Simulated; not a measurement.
# N3O6CdCs, PBE: a self-consistent calculation at fixed positions

Program: an electronic-structure code (development build), plane waves with its own PAW datasets. The cell is strained, with displaced atoms. It was generated, and needn't be a real material.

## Input

Lengths are in Å, energies in eV and positions fractional. Keys for the starting density, mixing and convergence are left out.

```yaml
crystal:
  lattice:
    - [3.84496, 2.223624, 3.123059]
    - [-3.828832, 2.207538, 3.114636]
    - [-0.005867, -4.429248, 3.11748]
  atoms:
    - { symbol: "N", position: [0.039359, 0.086986, 0.495829] }
    - { symbol: "N", position: [0.504756, 0.031634, 0.080339] }
    - { symbol: "N", position: [0.098744, 0.481509, 0.045759] }
    - { symbol: O, position: [0.879238, 0.00119, 0.608315] }
    - { symbol: O, position: [0.59475, 0.874491, 0.01329] }
    - { symbol: O, position: [0.002726, 0.604225, 0.868084] }
    - { symbol: Cd, position: [0.011208, 0.014987, 0.015104] }
    - { symbol: O, position: [0.276352, 0.075047, 0.575412] }
    - { symbol: O, position: [0.558616, 0.254462, 0.068022] }
    - { symbol: O, position: [0.070887, 0.56584, 0.2505] }
    - { symbol: Cs, position: [0.557913, 0.552911, 0.565609] }
kpoints:
  mp_grid: { grid: [4, 4, 4], shift: [0.5, 0.5, 0.0] }
magnetization:
  spin_polarized: false
scf:
  occupations: { method: fermi_dirac }
  lower_state_search: "off"
hamiltonian:
  pseudopotentials: { kind: paw }
  xc: pbe
basis:
  ecutwfc: 420
```

## Result

- Free energy: -18470.2641 eV per cell, -1679.1149 eV per atom (its zero depends on the PAW datasets)
- Energy extrapolated to zero smearing: -18470.2628 eV per cell
- Valence electrons: 80
- k-points at the start of the run: 32
- Spin: not polarised

Electrons near each atom are the smooth valence density's integral over a sphere (radii in Å: N 1.02, O 0.95, Cd 1.40, Cs 1.40). The spheres may overlap, only waves up to 11 Å⁻¹ are summed, and the values aren't ionic charges.

| Atom | Electrons |
|---|---|
| N 1 | 6.07 |
| N 2 | 7.02 |
| N 3 | 6.09 |
| O 4 | 6.17 |
| O 5 | 6.50 |
| O 6 | 5.92 |
| Cd 7 | 18.58 |
| O 8 | 5.75 |
| O 9 | 5.97 |
| O 10 | 6.03 |
| Cs 11 | 6.71 |

Long-wave Fourier components of the smooth valence density, as its integral over the cell times exp(-iG·r), in electrons:

| h k l | d, Å | Re | Im |
|---|---|---|---|
| 1 0 0 | 5.430 | 18.7 | -1.65 |
| 0 0 1 | 5.416 | 20.0 | -0.82 |
| 0 1 0 | 5.407 | 19.6 | -1.91 |
| 1 0 -1 | 3.844 | 10.7 | 1.44 |
| 1 -1 0 | 3.837 | 10.7 | -0.90 |
| 0 1 -1 | 3.829 | 10.9 | -1.41 |
| 1 0 1 | 3.826 | 5.75 | 3.48 |
| 1 1 0 | 3.826 | 4.81 | 4.36 |
| 0 1 1 | 3.824 | 6.15 | 3.59 |
| 1 -1 -1 | 3.134 | -6.58 | -6.03 |
| 1 1 -1 | 3.131 | -5.51 | 6.89 |
| 1 -1 1 | 3.128 | -4.22 | 8.27 |
| 1 1 1 | 3.118 | 2.23 | 12.3 |
| 2 0 0 | 2.715 | 27.8 | -11.8 |

This state isn't known to be the ground state.
